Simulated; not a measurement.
# Cr4F12, PBE: a self-consistent calculation at fixed positions

Program: an electronic-structure code (development build), plane waves with its own PAW datasets. The cell is a slab in vacuum. It was generated, and needn't be a real material.

## Input

Lengths are in Å, energies in eV and positions fractional. Keys for the starting density, mixing and convergence are left out.

```yaml
crystal:
  lattice:
    - [4.920259, 0.0, 0.0]
    - [-2.47617, -4.640751, 0.0]
    - [0.0, 0.0, 19.363492]
  atoms:
    - { symbol: Cr, position: [0.868148, 0.052826, 0.068356] }
    - { symbol: Cr, position: [0.545975, 0.3441, 0.265839] }
    - { symbol: Cr, position: [0.17279, 0.702738, 0.175741] }
    - { symbol: Cr, position: [0.840015, 0.001347, 0.380756] }
    - { symbol: F, position: [0.819635, 0.738447, 0.013748] }
    - { symbol: F, position: [0.502434, 0.974941, 0.219436] }
    - { symbol: F, position: [0.989265, 0.946236, 0.147254] }
    - { symbol: F, position: [0.617374, 0.211362, 0.345401] }
    - { symbol: F, position: [0.440334, 0.865248, 0.091827] }
    - { symbol: F, position: [0.102116, 0.167033, 0.295154] }
    - { symbol: F, position: [0.877742, 0.350337, 0.121923] }
    - { symbol: F, position: [0.576611, 0.700265, 0.324755] }
    - { symbol: F, position: [0.385875, 0.473682, 0.216053] }
    - { symbol: F, position: [0.074207, 0.809319, 0.40765] }
    - { symbol: F, position: [0.277524, 0.291313, 0.043059] }
    - { symbol: F, position: [0.975452, 0.617385, 0.253677] }
kpoints:
  mp_grid: { grid: [4, 4, 1], shift: [0.0, 0.5, 0.0] }
magnetization:
  spin_polarized: false
scf:
  occupations: { method: fermi_dirac }
  lower_state_search: "off"
hamiltonian:
  pseudopotentials: { kind: paw }
  xc: pbe
basis:
  ecutwfc: 420
```

## Result

- Free energy: -23207.2881 eV per cell, -1450.4555 eV per atom (its zero depends on the PAW datasets)
- Energy extrapolated to zero smearing: -23206.8214 eV per cell
- Valence electrons: 140
- k-points at the start of the run: 8
- Spin: not polarised

Electrons near each atom are the smooth valence density's integral over a sphere (radii in Å: Cr 1.40, F 0.96). The spheres may overlap, only waves up to 11 Å⁻¹ are summed, and the values aren't ionic charges.

| Atom | Electrons |
|---|---|
| Cr 1 | 14.32 |
| Cr 2 | 15.16 |
| Cr 3 | 14.49 |
| Cr 4 | 13.48 |
| F 5 | 6.62 |
| F 6 | 6.74 |
| F 7 | 6.74 |
| F 8 | 6.75 |
| F 9 | 6.71 |
| F 10 | 6.69 |
| F 11 | 6.73 |
| F 12 | 6.71 |
| F 13 | 6.89 |
| F 14 | 6.64 |
| F 15 | 6.63 |
| F 16 | 6.79 |

Long-wave Fourier components of the smooth valence density, as its integral over the cell times exp(-iG·r), in electrons:

| h k l | d, Å | Re | Im |
|---|---|---|---|
| 0 0 1 | 19.363 | 23.9 | -101 |
| 0 0 2 | 9.682 | -26.5 | -12.3 |
| 0 0 3 | 6.455 | 14.3 | -13.1 |
| 0 0 4 | 4.841 | -6.16 | -15.9 |
| 0 1 0 | 4.641 | 17.0 | 4.35 |
| 0 1 1 | 4.513 | 0.94 | -4.52 |
| 0 1 -1 | 4.513 | -0.84 | 7.75 |
| 1 -1 0 | 4.353 | 8.45 | 2.88 |
| 1 0 0 | 4.341 | 10.1 | 10.1 |
| 1 -1 1 | 4.247 | -1.09 | 8.47 |
| 1 -1 -1 | 4.247 | 2.04 | 6.78 |
| 1 0 1 | 4.236 | 9.04 | -4.83 |
| 1 0 -1 | 4.236 | 3.08 | -3.50 |
| 0 1 2 | 4.185 | 21.3 | 7.22 |

This state isn't known to be the ground state.
